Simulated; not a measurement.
# Cr4S6, r2SCAN: a self-consistent calculation at fixed positions

Program: an electronic-structure code (development build), plane waves with its own PAW datasets. The cell matches entry 9007441 of the Crystallography Open Database, at 1.040 times its volume per atom.

## Input

Lengths are in Å, energies in eV and positions fractional. Keys for the starting density, mixing and convergence are left out.

```yaml
crystal:
  lattice:
    - [3.007407, -5.20898, 0.0]
    - [-3.007407, 1.736323, 5.638952]
    - [-3.007407, -5.20898, 0.0]
  atoms:
    - { symbol: Cr, position: [0.0, 0.5, 0.5] }
    - { symbol: Cr, position: [0.0, 0.0, 0.0] }
    - { symbol: Cr, position: [0.6666, 0.9999, 0.6667] }
    - { symbol: Cr, position: [0.3334, 0.0001, 0.3333] }
    - { symbol: S, position: [0.8333, 0.75, 0.4167] }
    - { symbol: S, position: [0.1667, 0.75, 0.75] }
    - { symbol: S, position: [0.5, 0.75, 0.0833] }
    - { symbol: S, position: [0.1667, 0.25, 0.5833] }
    - { symbol: S, position: [0.8333, 0.25, 0.25] }
    - { symbol: S, position: [0.5, 0.25, 0.9167] }
kpoints:
  mp_grid: { grid: [4, 3, 4], shift: [0.5, 0.0, 0.0] }
magnetization:
  spin_polarized: false
scf:
  occupations: { method: fermi_dirac, width: 0.0142 }
  lower_state_search: "off"
hamiltonian:
  pseudopotentials: { kind: paw }
  xc: r2scan
basis:
  ecutwfc: 500
```

## Result

- Free energy: -18968.5439 eV per cell, -1896.8544 eV per atom (its zero depends on the PAW datasets)
- Energy extrapolated to zero smearing: -18968.5366 eV per cell
- Valence electrons: 92
- k-points at the start of the run: 24
- Spin: not polarised

Electrons near each atom are the smooth valence density's integral over a sphere (radii in Å: Cr 1.40, S 1.32). The spheres may overlap, only waves up to 11 Å⁻¹ are summed, and the values aren't ionic charges.

| Atom | Electrons |
|---|---|
| Cr 1 | 13.35 |
| Cr 2 | 13.27 |
| Cr 3 | 13.33 |
| Cr 4 | 13.33 |
| S 5 | 5.35 |
| S 6 | 5.35 |
| S 7 | 5.35 |
| S 8 | 5.35 |
| S 9 | 5.35 |
| S 10 | 5.35 |

Long-wave Fourier components of the smooth valence density, as its integral over the cell times exp(-iG·r), in electrons:

| h k l | d, Å | Re | Im |
|---|---|---|---|
| 0 1 0 | 5.639 | 24.3 | 0.00 |
| 1 -1 0 | 4.978 | -11.8 | 0.00 |
| 0 0 1 | 4.978 | -11.8 | 0.00 |
| 1 0 1 | 4.978 | -11.8 | 0.00 |
| 1 0 0 | 4.435 | 11.3 | 0.00 |
| 1 -1 1 | 4.435 | 11.3 | 0.00 |
| 0 1 1 | 4.435 | 11.3 | 0.00 |
| 0 1 -1 | 3.283 | 9.80 | 0.00 |
| 1 -2 0 | 3.283 | 9.80 | 0.00 |
| 1 1 1 | 3.283 | 9.80 | 0.00 |
| 1 -1 -1 | 3.007 | 29.6 | 0.00 |
| 2 -1 1 | 3.007 | 29.6 | 0.00 |
| 1 0 2 | 3.007 | 29.6 | 0.00 |
| 1 -2 1 | 2.837 | -8.93 | 0.00 |

This state isn't known to be the ground state.
